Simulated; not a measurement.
# BAs, a composed functional: a self-consistent calculation at fixed positions

Program: an electronic-structure code (development build), plane waves with its own PAW datasets. The cell is disordered. It was generated, and needn't be a real material.

## Input

Lengths are in Å, energies in eV and positions fractional. Keys for the starting density, mixing and convergence are left out.

```yaml
crystal:
  lattice:
    - [2.862161, 0.041523, -0.439351]
    - [-0.001562, 3.254467, 0.226191]
    - [0.187492, 0.199909, 3.158912]
  atoms:
    - { symbol: B, position: [0.569096, 0.986862, 0.499092] }
    - { symbol: As, position: [0.031484, 0.534734, 0.126654] }
kpoints:
  mp_grid: { grid: [6, 6, 6], shift: [0.0, 0.0, 0.0] }
magnetization:
  spin_polarized: false
scf:
  occupations: { method: fermi_dirac, width: 0.0324 }
  lower_state_search: "off"
hamiltonian:
  pseudopotentials: { kind: paw }
  xc: { exchange: r2scan, correlation: pbe }
basis:
  ecutwfc: 500
```

## Result

- Free energy: -5017.2389 eV per cell, -2508.6195 eV per atom (its zero depends on the PAW datasets)
- Energy extrapolated to zero smearing: -5017.2380 eV per cell
- Valence electrons: 18
- k-points at the start of the run: 112
- Spin: not polarised

Electrons near each atom are the smooth valence density's integral over a sphere (radii in Å: B 1.15, As 1.40). The spheres may overlap, only waves up to 11 Å⁻¹ are summed, and the values aren't ionic charges.

| Atom | Electrons |
|---|---|
| B 1 | 2.29 |
| As 2 | 13.90 |

Long-wave Fourier components of the smooth valence density, as its integral over the cell times exp(-iG·r), in electrons:

| h k l | d, Å | Re | Im |
|---|---|---|---|
| 0 1 0 | 3.233 | -8.80 | 2.39 |
| 0 0 1 | 3.129 | 5.81 | -7.35 |
| 1 0 0 | 2.883 | 8.47 | -1.41 |
| 0 1 1 | 2.415 | -5.25 | 7.11 |
| 1 0 -1 | 2.226 | 7.09 | 4.18 |
| 1 1 0 | 2.169 | -7.55 | 3.30 |
| 1 -1 0 | 2.135 | -8.02 | 0.09 |
| 0 1 -1 | 2.113 | -6.76 | -4.12 |
| 1 0 1 | 2.029 | 4.31 | -6.21 |
| 1 -1 -1 | 1.909 | -4.42 | -5.09 |
| 1 1 1 | 1.799 | -2.10 | 5.88 |
| 1 1 -1 | 1.767 | -5.67 | -2.33 |
| 1 -1 1 | 1.648 | -4.05 | 4.02 |
| 0 2 0 | 1.617 | 5.04 | -2.35 |

This state isn't known to be the ground state.
